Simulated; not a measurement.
# CoScO3, PBE: a self-consistent calculation at fixed positions

Program: an electronic-structure code (development build), plane waves with its own PAW datasets. The cell is a known structure type with other elements put in, then strained and with its atoms displaced. It was generated, and needn't be a real material.

## Input

Lengths are in Å, energies in eV and positions fractional. Keys for the starting density, mixing and convergence are left out.

```yaml
crystal:
  lattice:
    - [3.511645, -0.00822, 0.023536]
    - [-0.00822, 3.568408, 0.053819]
    - [0.023536, 0.053819, 3.643188]
  atoms:
    - { symbol: Co, position: [0.492075, 0.508042, 0.475487] }
    - { symbol: Sc, position: [0.998686, 0.939127, 0.933768] }
    - { symbol: O, position: [0.529522, 0.483927, 0.023516] }
    - { symbol: O, position: [0.02794, 0.479067, 0.486447] }
    - { symbol: O, position: [0.522371, 0.974575, 0.519821] }
kpoints:
  mp_grid: { grid: [5, 5, 5], shift: [0.5, 0.5, 0.0] }
magnetization:
  spin_polarized: false
scf:
  occupations: { method: gaussian, width: 0.1177 }
  lower_state_search: "off"
hamiltonian:
  pseudopotentials: { kind: paw }
  xc: pbe
basis:
  ecutwfc: 420
```

## Result

- Free energy: -8964.5839 eV per cell, -1792.9168 eV per atom (its zero depends on the PAW datasets)
- Energy extrapolated to zero smearing: -8964.5833 eV per cell
- Valence electrons: 46
- k-points at the start of the run: 63
- Spin: not polarised

Electrons near each atom are the smooth valence density's integral over a sphere (radii in Å: Co 1.39, Sc 1.40, O 0.95). The spheres may overlap, only waves up to 11 Å⁻¹ are summed, and the values aren't ionic charges.

| Atom | Electrons |
|---|---|
| Co 1 | 19.90 |
| Sc 2 | 9.43 |
| O 3 | 5.83 |
| O 4 | 5.88 |
| O 5 | 5.84 |

Long-wave Fourier components of the smooth valence density, as the integral over the cell of the density times exp(-iG·r), in electrons:

| h k l | d, Å | Re | Im |
|---|---|---|---|
| 0 0 1 | 3.642 | -11.8 | 0.37 |
| 0 1 0 | 3.567 | -11.8 | 3.00 |
| 1 0 0 | 3.511 | -11.1 | 0.15 |
| 0 1 1 | 2.587 | 11.1 | 6.10 |
| 1 0 1 | 2.545 | 12.2 | 5.21 |
| 1 0 -1 | 2.511 | 12.3 | -2.19 |
| 0 1 -1 | 2.511 | 12.7 | -4.41 |
| 1 -1 0 | 2.509 | 12.4 | 0.46 |
| 1 1 0 | 2.496 | 12.2 | 1.79 |
| 1 1 1 | 2.089 | 2.69 | 0.62 |
| 1 -1 -1 | 2.077 | 2.38 | -4.76 |
| 1 -1 1 | 2.055 | 3.53 | -5.67 |
| 1 1 -1 | 2.030 | 3.78 | 1.66 |
| 0 0 2 | 1.821 | 18.4 | 4.30 |

This state isn't known to be the ground state. Spin polarisation was switched off, and a magnetic state may lie much lower.
